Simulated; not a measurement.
# UNaO4, HSE06: a self-consistent calculation at fixed positions

Program: an electronic-structure code (development build), plane waves with its own PAW datasets. The cell matches entry 9001846 of the Crystallography Open Database, at 1.000 times its volume per atom.

## Input

Lengths are in Å, energies in eV and positions fractional. Keys for the starting density, mixing and convergence are left out.

```yaml
crystal:
  lattice:
    - [1.977, 1.14142, 5.88667]
    - [-1.977, 1.14142, 5.88667]
    - [0.0, -2.28284, 5.88667]
  atoms:
    - { symbol: U, position: [0.0, 0.0, 0.0] }
    - { symbol: Na, position: [0.5, 0.5, 0.5] }
    - { symbol: O, position: [0.1069, 0.1069, 0.1069] }
    - { symbol: O, position: [0.8931, 0.8931, 0.8931] }
    - { symbol: O, position: [0.3488, 0.3488, 0.3488] }
    - { symbol: O, position: [0.6512, 0.6512, 0.6512] }
kpoints:
  mp_grid: { grid: [3, 3, 3], shift: [0, 0, 0] }
magnetization:
  spin_polarized: false
scf:
  occupations: { method: fermi_dirac }
hamiltonian:
  pseudopotentials: { kind: paw }
  xc: hse06
basis:
  ecutwfc: 420
```

## Result

The hybrid ran on the mesh above. Its free energy and density were then corrected to a 5×5×5 mesh, by adding the change that a PBE run showed between the two meshes.

- Free energy: -17849.3862 eV per cell, -2974.8977 eV per atom (its zero depends on the PAW datasets)
- Valence electrons: 47
- k-points at the start of the run: 6
- Spin: not polarised

Electrons near each atom are the smooth valence density's integral over a sphere (radii in Å: U 1.40, Na 1.40, O 0.95). The spheres may overlap, only waves up to 11 Å⁻¹ are summed, and the values aren't ionic charges.

| Atom | Electrons |
|---|---|
| U 1 | 11.60 |
| Na 2 | 8.26 |
| O 3 | 5.77 |
| O 4 | 5.77 |
| O 5 | 5.66 |
| O 6 | 5.66 |

Long-wave Fourier components of the smooth valence density, as the integral over the cell of the density times exp(-iG·r), in electrons:

| h k l | d, Å | Re | Im |
|---|---|---|---|
| 1 1 1 | 5.887 | 8.26 | 0.00 |
| 0 0 1 | 3.362 | 1.33 | 0.00 |
| 0 1 0 | 3.362 | 1.33 | 0.00 |
| 1 0 0 | 3.362 | 1.33 | 0.00 |
| 1 1 0 | 3.193 | 11.8 | 0.00 |
| 0 1 1 | 3.193 | 11.8 | 0.00 |
| 1 0 1 | 3.193 | 11.8 | 0.00 |
| 2 2 2 | 2.943 | 13.4 | 0.00 |
| 1 1 2 | 2.706 | -3.32 | 0.00 |
| 1 2 1 | 2.706 | -3.32 | 0.00 |
| 2 1 1 | 2.706 | -3.32 | 0.00 |
| 2 2 1 | 2.458 | -10.4 | 0.00 |
| 1 2 2 | 2.458 | -10.4 | 0.00 |
| 2 1 2 | 2.458 | -10.4 | 0.00 |

This state isn't known to be the ground state.
